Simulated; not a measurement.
# Er2Cs2Se6H2, revPBE: a self-consistent calculation at fixed positions

Program: an electronic-structure code (development build), plane waves with its own PAW datasets. The cell is a known structure type with other elements put in, then strained and with its atoms displaced. It was generated, and needn't be a real material.

## Input

Lengths are in Å, energies in eV and positions fractional. Keys for the starting density, mixing and convergence are left out.

```yaml
crystal:
  lattice:
    - [3.975028, 0.010047, -0.034464]
    - [1.968214, -7.427365, -0.033158]
    - [0.090897, -0.021867, -10.311279]
  atoms:
    - { symbol: Er, position: [0.001968, 0.006175, 0.997844] }
    - { symbol: Er, position: [0.997801, 0.002876, 0.499163] }
    - { symbol: Cs, position: [0.738212, 0.515238, 0.751122] }
    - { symbol: Cs, position: [0.258146, 0.487528, 0.250788] }
    - { symbol: Se, position: [0.379118, 0.234257, 0.942432] }
    - { symbol: Se, position: [0.624351, 0.76562, 0.444462] }
    - { symbol: Se, position: [0.614585, 0.76681, 0.054657] }
    - { symbol: Se, position: [0.388603, 0.235709, 0.554361] }
    - { symbol: Se, position: [0.057599, 0.893917, 0.752345] }
    - { symbol: Se, position: [0.950967, 0.106591, 0.245544] }
    - { symbol: H, position: [0.458302, 0.084932, 0.753025] }
    - { symbol: H, position: [0.543825, 0.911429, 0.249642] }
kpoints:
  mp_grid: { grid: [5, 3, 2], shift: [0.0, 0.5, 0.5] }
magnetization:
  spin_polarized: false
scf:
  occupations: { method: fermi_dirac }
  lower_state_search: "off"
hamiltonian:
  pseudopotentials: { kind: paw }
  xc: revpbe
basis:
  ecutwfc: 420
```

## Result

- Free energy: -68423.4936 eV per cell, -5701.9578 eV per atom (its zero depends on the PAW datasets)
- Energy extrapolated to zero smearing: -68422.9709 eV per cell
- Valence electrons: 160
- k-points at the start of the run: 15
- Spin: not polarised

Electrons near each atom are the smooth valence density's integral over a sphere (radii in Å: Er 1.40, Cs 1.40, Se 1.40, H 0.66). The spheres may overlap, only waves up to 11 Å⁻¹ are summed, and the values aren't ionic charges.

| Atom | Electrons |
|---|---|
| Er 1 | 20.20 |
| Er 2 | 20.15 |
| Cs 3 | 6.73 |
| Cs 4 | 6.73 |
| Se 5 | 15.05 |
| Se 6 | 15.01 |
| Se 7 | 15.00 |
| Se 8 | 15.02 |
| Se 9 | 15.02 |
| Se 10 | 15.02 |
| H 11 | 0.42 |
| H 12 | 0.42 |

Long-wave Fourier components of the smooth valence density, as its integral over the cell times exp(-iG·r), in electrons:

| h k l | d, Å | Re | Im |
|---|---|---|---|
| 0 0 1 | 10.310 | 0.61 | 0.33 |
| 0 1 0 | 7.432 | 56.6 | -1.06 |
| 0 1 1 | 6.042 | 2.23 | -0.23 |
| 0 1 -1 | 6.017 | -0.83 | -0.54 |
| 0 0 2 | 5.155 | 38.4 | 1.04 |
| 0 1 2 | 4.245 | 26.4 | -0.55 |
| 0 1 -2 | 4.227 | 27.2 | -1.24 |
| 1 0 0 | 3.845 | 18.0 | -0.23 |
| 1 1 0 | 3.835 | 18.1 | -1.07 |
| 0 2 0 | 3.716 | -0.98 | -1.65 |
| 1 0 1 | 3.621 | 11.8 | -1.67 |
| 1 1 1 | 3.615 | -10.7 | -1.54 |
| 1 0 -1 | 3.584 | -10.8 | -0.91 |
| 1 1 -1 | 3.573 | 11.5 | -2.42 |

This state isn't known to be the ground state.
